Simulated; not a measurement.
# HSnGaCa, a composed functional: a self-consistent calculation at fixed positions

Program: an electronic-structure code (development build), plane waves with its own PAW datasets. The cell is strained, with displaced atoms. It was generated, and needn't be a real material.

## Input

Lengths are in Å, energies in eV and positions fractional. Keys for the starting density, mixing and convergence are left out.

```yaml
crystal:
  lattice:
    - [2.158055, 3.804494, 0.07241]
    - [-2.180922, 3.817696, 0.00706]
    - [0.074033, 0.051979, 5.045858]
  atoms:
    - { symbol: H, position: [0.68949, 0.662135, 0.93012] }
    - { symbol: Sn, position: [0.314336, 0.37062, 0.451413] }
    - { symbol: Ga, position: [0.660977, 0.675139, 0.615119] }
    - { symbol: Ca, position: [0.052002, 0.967832, 0.023007] }
kpoints:
  mp_grid: { grid: [3, 3, 2], shift: [0, 0, 0] }
magnetization:
  spin_polarized: false
scf:
  occupations: { method: fermi_dirac }
hamiltonian:
  pseudopotentials: { kind: paw }
  xc:
    exchange: pbe
    correlation: pbe
    exx: { coeff: 0.323, omega: 0.259 }
basis:
  ecutwfc: 420
```

## Result

The hybrid ran on the mesh above. Its free energy and density were then corrected to a 5×5×4 mesh, by adding the change that a PBE run showed between the two meshes.

- Free energy: -11648.4194 eV per cell, -2912.1049 eV per atom (its zero depends on the PAW datasets)
- Valence electrons: 38
- k-points at the start of the run: 10
- Spin: not polarised

Electrons near each atom are the smooth valence density's integral over a sphere (radii in Å: H 0.66, Sn 1.40, Ga 1.40, Ca 1.40). The spheres may overlap, only waves up to 11 Å⁻¹ are summed, and the values aren't ionic charges.

| Atom | Electrons |
|---|---|
| H 1 | 0.69 |
| Sn 2 | 12.44 |
| Ga 3 | 12.29 |
| Ca 4 | 8.30 |

Long-wave Fourier components of the smooth valence density, as its integral over the cell times exp(-iG·r), in electrons:

| h k l | d, Å | Re | Im |
|---|---|---|---|
| 0 0 1 | 5.043 | -10.8 | 3.27 |
| 1 1 0 | 3.810 | -3.16 | -1.16 |
| 0 1 0 | 3.780 | -5.38 | 3.96 |
| 1 0 0 | 3.759 | -3.42 | -1.76 |
| 1 1 1 | 3.071 | 19.6 | -5.70 |
| 1 0 1 | 3.068 | 3.78 | -2.87 |
| 0 1 -1 | 3.048 | 21.0 | 3.22 |
| 1 1 -1 | 3.010 | 4.07 | 0.58 |
| 0 1 1 | 3.002 | 6.19 | -0.71 |
| 1 0 -1 | 2.963 | 19.3 | 3.22 |
| 0 0 2 | 2.522 | 11.6 | -5.13 |
| 1 2 0 | 2.198 | 17.5 | -2.26 |
| 2 1 0 | 2.186 | 17.4 | -1.74 |
| 1 -1 0 | 2.169 | 16.7 | 0.53 |

This state isn't known to be the ground state.
